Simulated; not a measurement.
# C3H6, a composed functional: a self-consistent calculation at fixed positions

Program: an electronic-structure code (development build), plane waves with its own PAW datasets. The system is an isolated atom, molecule or cluster in a periodic box.

## Input

Lengths are in Å, energies in eV and positions fractional. Keys for the starting density, mixing and convergence are left out.

```yaml
crystal:
  lattice:
    - [14.151235, 0.0, 0.0]
    - [0.0, 14.151235, 0.0]
    - [0.0, 0.0, 14.151235]
  atoms:
    - { symbol: C, position: [0.5, 0.5, 0.5] }
    - { symbol: C, position: [0.5, 0.5, 0.597741886] }
    - { symbol: H, position: [0.5, 0.572710208, 0.623160162] }
    - { symbol: H, position: [0.437031113, 0.463644896, 0.623160162] }
    - { symbol: H, position: [0.562968887, 0.463644896, 0.623160162] }
    - { symbol: C, position: [0.5, 0.5, 0.402258114] }
    - { symbol: H, position: [0.5, 0.572710208, 0.376839838] }
    - { symbol: H, position: [0.562968887, 0.463644896, 0.376839838] }
    - { symbol: H, position: [0.437031113, 0.463644896, 0.376839838] }
kpoints:
  mp_grid: { grid: [1, 1, 1], shift: [0.0, 0.0, 0.0] }
magnetization:
  spin_polarized: false
scf:
  occupations: { method: fermi_dirac, width: 0.024 }
  lower_state_search: "off"
hamiltonian:
  pseudopotentials: { kind: paw }
  xc:
    exchange: { pbe: { weight: 1.0, kappa: 1.09, mu: 0.1507 } }
    correlation: pbe
basis:
  ecutwfc: 420
```

## Result

- Free energy: -833.3990 eV per cell, -92.5999 eV per atom (its zero depends on the PAW datasets)
- Energy extrapolated to zero smearing: -833.3658 eV per cell
- Valence electrons: 18
- k-points at the start of the run: 1
- Spin: not polarised

Electrons near each atom are the smooth valence density's integral over a sphere (radii in Å: C 1.06, H 0.66). The spheres may overlap, only waves up to 11 Å⁻¹ are summed, and the values aren't ionic charges.

| Atom | Electrons |
|---|---|
| C 1 | 4.36 |
| C 2 | 4.82 |
| H 3 | 0.86 |
| H 4 | 0.86 |
| H 5 | 0.86 |
| C 6 | 4.82 |
| H 7 | 0.86 |
| H 8 | 0.86 |
| H 9 | 0.86 |

Long-wave Fourier components of the smooth valence density, as its integral over the cell times exp(-iG·r), in electrons:

| h k l | d, Å | Re | Im |
|---|---|---|---|
| 0 0 1 | 14.151 | -14.5 | 0.00 |
| 0 1 0 | 14.151 | -17.3 | -0.02 |
| 1 0 0 | 14.151 | -17.3 | 0.00 |
| 0 1 1 | 10.006 | 13.9 | 0.01 |
| 0 1 -1 | 10.006 | 13.9 | 0.01 |
| 1 0 1 | 10.006 | 13.9 | 0.00 |
| 1 0 -1 | 10.006 | 13.9 | 0.00 |
| 1 1 0 | 10.006 | 16.6 | -0.04 |
| 1 -1 0 | 10.006 | 16.6 | 0.04 |
| 1 1 1 | 8.170 | -13.4 | 0.02 |
| 1 1 -1 | 8.170 | -13.4 | 0.02 |
| 1 -1 1 | 8.170 | -13.4 | -0.02 |
| 1 -1 -1 | 8.170 | -13.4 | -0.02 |
| 0 0 2 | 7.076 | 6.25 | 0.00 |

This state isn't known to be the ground state.
